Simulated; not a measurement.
# KBe15O16, PBE: a self-consistent calculation at fixed positions

Program: an electronic-structure code (development build), plane waves with its own PAW datasets. The cell is a slab in vacuum. It was generated, and needn't be a real material.

## Input

Lengths are in Å, energies in eV and positions fractional. Keys for the starting density, mixing and convergence are left out.

```yaml
crystal:
  lattice:
    - [10.78654698, 0.0, 0.0]
    - [-5.39327349, 9.3414237, 0.0]
    - [0.0, 0.0, 12.0]
  atoms:
    - { symbol: K, position: [0.0, 0.0, 0.5] }
    - { symbol: Be, position: [0.0, 0.25, 0.5] }
    - { symbol: Be, position: [0.0, 0.5, 0.5] }
    - { symbol: Be, position: [0.0, 0.75, 0.5] }
    - { symbol: Be, position: [0.25, 0.0, 0.5] }
    - { symbol: Be, position: [0.25, 0.25, 0.5] }
    - { symbol: Be, position: [0.25, 0.5, 0.5] }
    - { symbol: Be, position: [0.25, 0.75, 0.5] }
    - { symbol: Be, position: [0.5, 0.0, 0.5] }
    - { symbol: Be, position: [0.5, 0.25, 0.5] }
    - { symbol: Be, position: [0.5, 0.5, 0.5] }
    - { symbol: Be, position: [0.5, 0.75, 0.5] }
    - { symbol: Be, position: [0.75, 0.0, 0.5] }
    - { symbol: Be, position: [0.75, 0.25, 0.5] }
    - { symbol: Be, position: [0.75, 0.5, 0.5] }
    - { symbol: Be, position: [0.75, 0.75, 0.5] }
    - { symbol: O, position: [0.083333333, 0.166666667, 0.5], spin: 0.3333 }
    - { symbol: O, position: [0.083333333, 0.416666667, 0.5] }
    - { symbol: O, position: [0.083333333, 0.666666667, 0.5] }
    - { symbol: O, position: [0.083333333, 0.916666667, 0.5], spin: 0.3333 }
    - { symbol: O, position: [0.333333333, 0.166666667, 0.5] }
    - { symbol: O, position: [0.333333333, 0.416666667, 0.5] }
    - { symbol: O, position: [0.333333333, 0.666666667, 0.5] }
    - { symbol: O, position: [0.333333333, 0.916666667, 0.5] }
    - { symbol: O, position: [0.583333333, 0.166666667, 0.5] }
    - { symbol: O, position: [0.583333333, 0.416666667, 0.5] }
    - { symbol: O, position: [0.583333333, 0.666666667, 0.5] }
    - { symbol: O, position: [0.583333333, 0.916666667, 0.5] }
    - { symbol: O, position: [0.833333333, 0.166666667, 0.5] }
    - { symbol: O, position: [0.833333333, 0.416666667, 0.5] }
    - { symbol: O, position: [0.833333333, 0.666666667, 0.5] }
    - { symbol: O, position: [0.833333333, 0.916666667, 0.5], spin: 0.3333 }
kpoints:
  mp_grid: { grid: [2, 2, 1], shift: [0.0, 0.0, 0.0] }
magnetization:
  spin_polarized: true
scf:
  occupations: { method: gaussian, width: 0.0126 }
hamiltonian:
  pseudopotentials: { kind: paw }
  xc: pbe
basis:
  ecutwfc: 420
```

## Result

- Free energy: -12029.4920 eV per cell, -375.9216 eV per atom (its zero depends on the PAW datasets)
- Energy extrapolated to zero smearing: -12029.4911 eV per cell
- Valence electrons: 135
- k-points at the start of the run: 2
- Spin: collinear
- Total spin moment of the cell: about 1.0 μB

Electrons near each atom are the smooth valence density's integral over a sphere (radii in Å: K 1.40, Be 1.31, O 0.95). The spheres may overlap, only waves up to 11 Å⁻¹ are summed, and the values aren't ionic charges. The spin moments are the program's own, from other spheres that don't overlap.

| Atom | Electrons | Spin moment, μB |
|---|---|---|
| K 1 | 12.66 | 0.23 |
| Be 2 | 4.53 | 0.00 |
| Be 3 | 4.52 | 0.00 |
| Be 4 | 4.53 | 0.00 |
| Be 5 | 4.53 | 0.00 |
| Be 6 | 4.53 | 0.00 |
| Be 7 | 4.52 | 0.00 |
| Be 8 | 4.52 | 0.00 |
| Be 9 | 4.52 | 0.00 |
| Be 10 | 4.52 | 0.00 |
| Be 11 | 4.52 | 0.00 |
| Be 12 | 4.52 | 0.00 |
| Be 13 | 4.53 | 0.00 |
| Be 14 | 4.52 | 0.00 |
| Be 15 | 4.52 | 0.00 |
| Be 16 | 4.53 | 0.00 |
| O 17 | 6.12 | 0.14 |
| O 18 | 5.90 | 0.00 |
| O 19 | 5.90 | 0.00 |
| O 20 | 6.12 | 0.14 |
| O 21 | 5.91 | 0.00 |
| O 22 | 5.90 | 0.00 |
| O 23 | 5.91 | 0.00 |
| O 24 | 5.90 | 0.00 |
| O 25 | 5.91 | 0.00 |
| O 26 | 5.91 | 0.00 |
| O 27 | 5.90 | 0.00 |
| O 28 | 5.90 | 0.00 |
| O 29 | 5.91 | 0.00 |
| O 30 | 5.91 | 0.00 |
| O 31 | 5.91 | 0.00 |
| O 32 | 6.12 | 0.14 |

Long-wave Fourier components of the smooth valence density, as its integral over the cell times exp(-iG·r), in electrons:

| h k l | d, Å | Re | Im |
|---|---|---|---|
| 0 0 1 | 12.000 | -131 | 0.00 |
| 0 1 0 | 9.341 | 6.61 | 0.04 |
| 1 0 0 | 9.341 | 6.61 | -0.04 |
| 1 -1 0 | 9.341 | 6.61 | 0.04 |
| 0 1 1 | 7.371 | -6.45 | -0.03 |
| 0 1 -1 | 7.371 | -6.45 | -0.03 |
| 1 0 1 | 7.371 | -6.45 | 0.03 |
| 1 0 -1 | 7.371 | -6.45 | 0.03 |
| 1 -1 1 | 7.371 | -6.45 | -0.03 |
| 1 -1 -1 | 7.371 | -6.45 | -0.03 |
| 0 0 2 | 6.000 | 119 | 0.00 |
| 1 1 0 | 5.393 | 6.03 | 0.00 |
| 1 -2 0 | 5.393 | 6.03 | 0.00 |
| 2 -1 0 | 5.393 | 6.03 | 0.00 |

This state isn't known to be the ground state.
